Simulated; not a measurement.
# Hg2La, PBE: a self-consistent calculation at fixed positions

Program: an electronic-structure code (development build), plane waves with its own PAW datasets. The cell matches entry 1538192 of the Crystallography Open Database, at 0.996 times its volume per atom.

## Input

Lengths are in Å, energies in eV and positions fractional. Keys for the starting density, mixing and convergence are left out.

```yaml
crystal:
  lattice:
    - [4.952737, 0.0, 0.0]
    - [-2.476368, 4.2892, 0.0]
    - [0.0, 0.0, 3.644655]
  atoms:
    - { symbol: Hg, position: [0.3333, 0.6667, 0.45] }
    - { symbol: Hg, position: [0.6667, 0.3333, 0.55] }
    - { symbol: La, position: [0.0, 0.0, 0.0] }
kpoints:
  mp_grid: { grid: [4, 4, 5], shift: [0.0, 0.0, 0.0] }
magnetization:
  spin_polarized: false
scf:
  occupations: { method: fermi_dirac }
  lower_state_search: "off"
hamiltonian:
  pseudopotentials: { kind: paw }
  xc: pbe
basis:
  ecutwfc: 420
```

## Result

- Free energy: -33878.4603 eV per cell, -11292.8201 eV per atom (its zero depends on the PAW datasets)
- Energy extrapolated to zero smearing: -33878.4272 eV per cell
- Valence electrons: 51
- k-points at the start of the run: 27
- Spin: not polarised

Electrons near each atom are the smooth valence density's integral over a sphere (radii in Å: Hg 1.40, La 1.40). The spheres may overlap, only waves up to 11 Å⁻¹ are summed, and the values aren't ionic charges.

| Atom | Electrons |
|---|---|
| Hg 1 | 18.68 |
| Hg 2 | 18.68 |
| La 3 | 8.21 |

Long-wave Fourier components of the smooth valence density, as its integral over the cell times exp(-iG·r), in electrons:

| h k l | d, Å | Re | Im |
|---|---|---|---|
| 1 0 0 | 4.289 | -9.32 | 0.00 |
| 0 1 0 | 4.289 | -9.32 | 0.00 |
| 1 -1 0 | 4.289 | -9.33 | 0.00 |
| 0 0 1 | 3.645 | -22.0 | 0.00 |
| 0 1 1 | 2.777 | 20.7 | 0.00 |
| 0 1 -1 | 2.777 | 8.24 | 0.00 |
| 1 0 1 | 2.777 | 8.24 | 0.00 |
| 1 0 -1 | 2.777 | 20.7 | 0.00 |
| 1 -1 1 | 2.777 | 20.8 | 0.00 |
| 1 -1 -1 | 2.777 | 8.26 | 0.00 |
| 1 1 0 | 2.476 | 23.3 | 0.00 |
| 1 -2 0 | 2.476 | 23.3 | 0.00 |
| 2 -1 0 | 2.476 | 23.3 | 0.00 |
| 2 0 0 | 2.145 | -6.75 | 0.00 |

This state isn't known to be the ground state.
